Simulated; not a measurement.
# SbKS2, PBE: a self-consistent calculation at fixed positions

Program: an electronic-structure code (development build), plane waves with its own PAW datasets. The cell is a slab in vacuum. It was generated, and needn't be a real material.

## Input

Lengths are in Å, energies in eV and positions fractional. Keys for the starting density, mixing and convergence are left out.

```yaml
crystal:
  lattice:
    - [4.027478, 0.0, 0.0]
    - [2.252821, -3.721946, 0.0]
    - [0.0, 0.0, 21.27171272]
  atoms:
    - { symbol: Sb, position: [0.146556, 0.234729, 0.62901743] }
    - { symbol: K, position: [0.872138, 0.964694, 0.45954136] }
    - { symbol: S, position: [0.206132, 0.213633, 0.37098257] }
    - { symbol: S, position: [0.504234, 0.629634, 0.57033121] }
kpoints:
  mp_grid: { grid: [5, 5, 1], shift: [0.0, 0.0, 0.0] }
magnetization:
  spin_polarized: false
scf:
  occupations: { method: fermi_dirac }
hamiltonian:
  pseudopotentials: { kind: paw }
  xc: pbe
basis:
  ecutwfc: 420
efield:
  axis: 3
  dipole_correction: true
```

## Result

- Free energy: -9825.5212 eV per cell, -2456.3803 eV per atom (its zero depends on the PAW datasets)
- Energy extrapolated to zero smearing: -9825.4155 eV per cell
- Valence electrons: 36
- k-points at the start of the run: 13
- Spin: not polarised

Electrons near each atom are the smooth valence density's integral over a sphere (radii in Å: Sb 1.40, K 1.40, S 1.32). The spheres may overlap, only waves up to 11 Å⁻¹ are summed, and the values aren't ionic charges.

| Atom | Electrons |
|---|---|
| Sb 1 | 12.91 |
| K 2 | 7.88 |
| S 3 | 4.92 |
| S 4 | 5.23 |

Long-wave Fourier components of the smooth valence density, as its integral over the cell times exp(-iG·r), in electrons:

| h k l | d, Å | Re | Im |
|---|---|---|---|
| 0 0 1 | 21.272 | -28.1 | 6.67 |
| 0 0 2 | 10.636 | 9.84 | -8.74 |
| 0 0 3 | 7.091 | 7.17 | 4.90 |
| 0 0 4 | 5.318 | -13.9 | 2.32 |
| 0 0 5 | 4.254 | 9.75 | -8.63 |
| 0 1 0 | 3.722 | 5.19 | -9.82 |
| 0 1 1 | 3.666 | -0.43 | 3.48 |
| 0 1 -1 | 3.666 | -8.87 | 8.10 |
| 1 1 0 | 3.635 | -5.11 | -6.03 |
| 1 1 1 | 3.583 | 8.26 | 0.24 |
| 1 1 -1 | 3.583 | -3.87 | 6.26 |
| 0 0 6 | 3.545 | -0.80 | 10.8 |
| 0 1 2 | 3.513 | -2.08 | 7.54 |
| 0 1 -2 | 3.513 | 8.84 | -0.98 |

This state isn't known to be the ground state.
